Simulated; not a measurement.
# Mn4Sn2, a composed functional: a self-consistent calculation at fixed positions

Program: an electronic-structure code (development build), plane waves with its own PAW datasets. The cell is strained, with displaced atoms. It was generated, and needn't be a real material.

## Input

Lengths are in Å, energies in eV and positions fractional. Keys for the starting density, mixing and convergence are left out.

```yaml
crystal:
  lattice:
    - [2.281285, 3.786994, 0.104353]
    - [-2.271394, 3.781283, 0.211731]
    - [-0.134835, 0.229156, 5.3543]
  atoms:
    - { symbol: Mn, position: [0.016785, 0.989348, 0.001516], spin: 4.5 }
    - { symbol: Mn, position: [0.009765, 0.003784, 0.525603], spin: -4.5 }
    - { symbol: Sn, position: [0.352229, 0.315153, 0.236565] }
    - { symbol: Sn, position: [0.67443, 0.653924, 0.75615] }
    - { symbol: Mn, position: [0.347834, 0.326586, 0.752217], spin: 4.5 }
    - { symbol: Mn, position: [0.671263, 0.69476, 0.262478], spin: -4.5 }
kpoints:
  mp_grid: { grid: [5, 5, 4], shift: [0, 0, 0] }
magnetization:
  spin_polarized: true
scf:
  occupations: { method: fermi_dirac, width: 0.0245 }
hamiltonian:
  pseudopotentials: { kind: paw }
  xc:
    exchange: hjs_pbesol
    correlation: pbesol
    exx: { coeff: 0.261, omega: 0.284 }
basis:
  ecutwfc: 420
```

## Result

- Free energy: -27456.4030 eV per cell, -4576.0672 eV per atom (its zero depends on the PAW datasets)
- Energy extrapolated to zero smearing: -27456.4020 eV per cell
- Valence electrons: 88
- k-points at the start of the run: 51
- Spin: collinear
- Total spin moment of the cell: about -0.2 μB

Electrons near each atom are the smooth valence density's integral over a sphere (radii in Å: Mn 1.40, Sn 1.40). The spheres may overlap, only waves up to 11 Å⁻¹ are summed, and the values aren't ionic charges. The spin moments are the program's own, from other spheres that don't overlap.

| Atom | Electrons | Spin moment, μB |
|---|---|---|
| Mn 1 | 14.38 | -3.85 |
| Mn 2 | 14.34 | -3.88 |
| Sn 3 | 12.72 | -0.03 |
| Sn 4 | 12.73 | -0.03 |
| Mn 5 | 14.59 | 3.74 |
| Mn 6 | 14.56 | 3.70 |

Long-wave Fourier components of the smooth valence density, as its integral over the cell times exp(-iG·r), in electrons:

| h k l | d, Å | Re | Im |
|---|---|---|---|
| 0 0 1 | 5.335 | 0.73 | 2.06 |
| 1 0 0 | 3.906 | 0.68 | -0.36 |
| 0 1 0 | 3.886 | 4.63 | 0.23 |
| 1 1 0 | 3.774 | 0.79 | 0.12 |
| 0 1 1 | 3.277 | 4.55 | -1.57 |
| 1 1 1 | 3.212 | -2.22 | 5.70 |
| 1 0 1 | 3.154 | 3.63 | 0.10 |
| 1 0 -1 | 3.149 | -3.96 | -3.35 |
| 0 1 -1 | 3.021 | -4.85 | 0.80 |
| 1 1 -1 | 2.965 | 2.65 | -2.38 |
| 0 0 2 | 2.668 | -15.0 | -2.10 |
| 0 1 2 | 2.292 | 26.8 | -2.73 |
| 1 -1 0 | 2.274 | 45.7 | -3.85 |
| 1 1 2 | 2.271 | 33.5 | -5.65 |

This state isn't known to be the ground state.
